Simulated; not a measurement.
# F6PdZn, PBE: a self-consistent calculation at fixed positions

Program: an electronic-structure code (development build), plane waves with its own PAW datasets. The cell is strained, with displaced atoms. It was generated, and needn't be a real material.

## Input

Lengths are in Å, energies in eV and positions fractional. Keys for the starting density, mixing and convergence are left out.

```yaml
crystal:
  lattice:
    - [2.500253, 4.317545, 0.022878]
    - [-2.520109, 4.329009, 0.035659]
    - [-0.005164, -2.851028, 4.623017]
  atoms:
    - { symbol: F, position: [0.235907, 0.613234, 0.773605] }
    - { symbol: F, position: [0.893608, 0.264841, 0.794786] }
    - { symbol: F, position: [0.602882, 0.908477, 0.776046] }
    - { symbol: F, position: [0.764387, 0.377932, 0.232712] }
    - { symbol: F, position: [0.094875, 0.770114, 0.21593] }
    - { symbol: F, position: [0.393033, 0.071341, 0.200138] }
    - { symbol: Pd, position: [0.996022, 0.016457, 0.024609] }
    - { symbol: Zn, position: [0.495531, 0.498303, 0.50149] }
kpoints:
  mp_grid: { grid: [4, 4, 4], shift: [0.5, 0.0, 0.5] }
magnetization:
  spin_polarized: false
scf:
  occupations: { method: fermi_dirac }
  lower_state_search: "off"
hamiltonian:
  pseudopotentials: { kind: paw }
  xc: pbe
basis:
  ecutwfc: 420
```

## Result

- Free energy: -15137.3035 eV per cell, -1892.1629 eV per atom (its zero depends on the PAW datasets)
- Energy extrapolated to zero smearing: -15137.3034 eV per cell
- Valence electrons: 72
- k-points at the start of the run: 32
- Spin: not polarised

Electrons near each atom are the smooth valence density's integral over a sphere (radii in Å: F 0.96, Pd 1.40, Zn 1.40). The spheres may overlap, only waves up to 11 Å⁻¹ are summed, and the values aren't ionic charges.

| Atom | Electrons |
|---|---|
| F 1 | 6.67 |
| F 2 | 6.73 |
| F 3 | 6.67 |
| F 4 | 6.78 |
| F 5 | 6.85 |
| F 6 | 6.70 |
| Pd 7 | 18.83 |
| Zn 8 | 11.05 |

Long-wave Fourier components of the smooth valence density, as its integral over the cell times exp(-iG·r), in electrons:

| h k l | d, Å | Re | Im |
|---|---|---|---|
| 0 0 1 | 4.642 | 12.1 | -1.90 |
| 0 1 0 | 4.165 | 5.94 | -1.10 |
| 1 0 0 | 4.140 | 5.47 | 0.31 |
| 1 1 -1 | 4.113 | 6.00 | 1.36 |
| 1 1 0 | 3.695 | 24.5 | -1.90 |
| 1 0 -1 | 3.675 | 24.1 | 2.74 |
| 0 1 -1 | 3.671 | 25.3 | 1.95 |
| 0 1 1 | 2.733 | 17.3 | -4.56 |
| 1 0 1 | 2.717 | 16.6 | -2.15 |
| 1 1 -2 | 2.694 | 14.3 | 1.93 |
| 1 -1 0 | 2.510 | 0.75 | 0.94 |
| 1 2 -1 | 2.504 | 1.23 | 0.76 |
| 2 1 -1 | 2.494 | 7.51 | 1.31 |
| 1 1 1 | 2.356 | -0.04 | -3.84 |

This state isn't known to be the ground state.
